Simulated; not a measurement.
# Bi2Br2O4, PBE0: a self-consistent calculation at fixed positions

Program: an electronic-structure code (development build), plane waves with its own PAW datasets. The cell is a known structure type with other elements put in, then strained and with its atoms displaced. It was generated, and needn't be a real material.

## Input

Lengths are in Å, energies in eV and positions fractional. Keys for the starting density, mixing and convergence are left out.

```yaml
crystal:
  lattice:
    - [3.925913, 0.048842, -0.025348]
    - [0.048842, 3.876719, 0.015657]
    - [-0.06249, 0.038599, 9.376292]
  atoms:
    - { symbol: Bi, position: [0.497806, 0.4705, 0.724632] }
    - { symbol: Bi, position: [0.520519, 0.467449, 0.253038] }
    - { symbol: Br, position: [0.020362, 0.008642, 0.475567] }
    - { symbol: O, position: [0.503795, 0.010611, 0.836685] }
    - { symbol: O, position: [0.027113, 0.501306, 0.851114] }
    - { symbol: O, position: [0.482944, 0.007872, 0.129854] }
    - { symbol: O, position: [0.02478, 0.486791, 0.132875] }
    - { symbol: Br, position: [0.044577, 0.987733, 0.024064] }
kpoints:
  mp_grid: { grid: [4, 4, 1], shift: [0, 0, 0] }
magnetization:
  spin_polarized: false
scf:
  occupations: { method: fermi_dirac }
hamiltonian:
  pseudopotentials: { kind: paw }
  xc: pbe0
basis:
  ecutwfc: 420
```

## Result

The hybrid ran on the mesh above. Its free energy and density were then corrected to a 5×5×2 mesh, by adding the change that a PBE run showed between the two meshes.

- Free energy: -32623.4934 eV per cell, -4077.9367 eV per atom (its zero depends on the PAW datasets)
- Valence electrons: 68
- k-points at the start of the run: 10
- Spin: not polarised

Electrons near each atom are the smooth valence density's integral over a sphere (radii in Å: Bi 1.40, Br 1.40, O 0.95). The spheres may overlap, only waves up to 11 Å⁻¹ are summed, and the values aren't ionic charges.

| Atom | Electrons |
|---|---|
| Bi 1 | 12.73 |
| Bi 2 | 12.65 |
| Br 3 | 6.07 |
| O 4 | 5.63 |
| O 5 | 5.54 |
| O 6 | 5.67 |
| O 7 | 5.63 |
| Br 8 | 5.91 |

Long-wave Fourier components of the smooth valence density, as its integral over the cell times exp(-iG·r), in electrons:

| h k l | d, Å | Re | Im |
|---|---|---|---|
| 0 0 1 | 9.375 | 11.9 | -0.81 |
| 0 0 2 | 4.688 | -17.3 | -3.46 |
| 1 0 0 | 3.925 | -11.7 | -2.51 |
| 0 1 0 | 3.876 | -11.0 | -4.63 |
| 1 0 -1 | 3.638 | 0.82 | -0.26 |
| 1 0 1 | 3.603 | 2.29 | -3.25 |
| 0 1 1 | 3.592 | 0.72 | -0.54 |
| 0 1 -1 | 3.571 | 1.55 | 0.86 |
| 0 0 3 | 3.125 | -12.2 | -5.48 |
| 1 0 -2 | 3.029 | 21.7 | -4.31 |
| 0 1 2 | 2.999 | 18.9 | 5.09 |
| 1 0 2 | 2.990 | 20.2 | 0.95 |
| 0 1 -2 | 2.975 | 20.0 | 1.13 |
| 1 1 0 | 2.793 | 2.06 | 2.27 |

This state isn't known to be the ground state.
